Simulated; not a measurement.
# YRh3Si, r2SCAN: a self-consistent calculation at fixed positions

Program: an electronic-structure code (development build), plane waves with its own PAW datasets. The cell is a known structure type with other elements put in, at an estimated volume. It was generated, and needn't be a real material.

## Input

Lengths are in Å, energies in eV and positions fractional. Keys for the starting density, mixing and convergence are left out.

```yaml
crystal:
  lattice:
    - [4.295504, 0.0, 0.0]
    - [0.0, 4.295504, 0.0]
    - [0.0, 0.0, 4.295504]
  atoms:
    - { symbol: "Y", position: [0.0, 0.0, 0.0] }
    - { symbol: Rh, position: [0.0, 0.5, 0.5] }
    - { symbol: Rh, position: [0.5, 0.0, 0.5] }
    - { symbol: Rh, position: [0.5, 0.5, 0.0] }
    - { symbol: Si, position: [0.5, 0.5, 0.5] }
kpoints:
  mp_grid: { grid: [4, 4, 4], shift: [0.0, 0.0, 0.0] }
magnetization:
  spin_polarized: false
scf:
  occupations: { method: fermi_dirac }
  lower_state_search: "off"
hamiltonian:
  pseudopotentials: { kind: paw }
  xc: r2scan
basis:
  ecutwfc: 500
```

## Result

- Free energy: -23747.7417 eV per cell, -4749.5483 eV per atom (its zero depends on the PAW datasets)
- Energy extrapolated to zero smearing: -23747.7344 eV per cell
- Valence electrons: 66
- k-points at the start of the run: 10
- Spin: not polarised

Electrons near each atom are the smooth valence density's integral over a sphere (radii in Å: Y 1.40, Rh 1.40, Si 1.40). The spheres may overlap, only waves up to 11 Å⁻¹ are summed, and the values aren't ionic charges.

| Atom | Electrons |
|---|---|
| Y 1 | 8.82 |
| Rh 2 | 16.67 |
| Rh 3 | 16.67 |
| Rh 4 | 16.67 |
| Si 5 | 5.71 |

Long-wave Fourier components of the smooth valence density, as its integral over the cell times exp(-iG·r), in electrons:

| h k l | d, Å | Re | Im |
|---|---|---|---|
| 0 0 1 | 4.295 | -8.35 | 0.00 |
| 0 1 0 | 4.295 | -8.35 | 0.00 |
| 1 0 0 | 4.295 | -8.35 | 0.00 |
| 0 1 1 | 3.037 | -4.50 | 0.00 |
| 0 1 -1 | 3.037 | -4.50 | 0.00 |
| 1 0 1 | 3.037 | -4.50 | 0.00 |
| 1 0 -1 | 3.037 | -4.50 | 0.00 |
| 1 1 0 | 3.037 | -4.50 | 0.00 |
| 1 -1 0 | 3.037 | -4.50 | 0.00 |
| 1 1 1 | 2.480 | 30.2 | 0.00 |
| 1 1 -1 | 2.480 | 30.2 | 0.00 |
| 1 -1 1 | 2.480 | 30.2 | 0.00 |
| 1 -1 -1 | 2.480 | 30.2 | 0.00 |
| 0 0 2 | 2.148 | 25.6 | 0.00 |

This state isn't known to be the ground state.
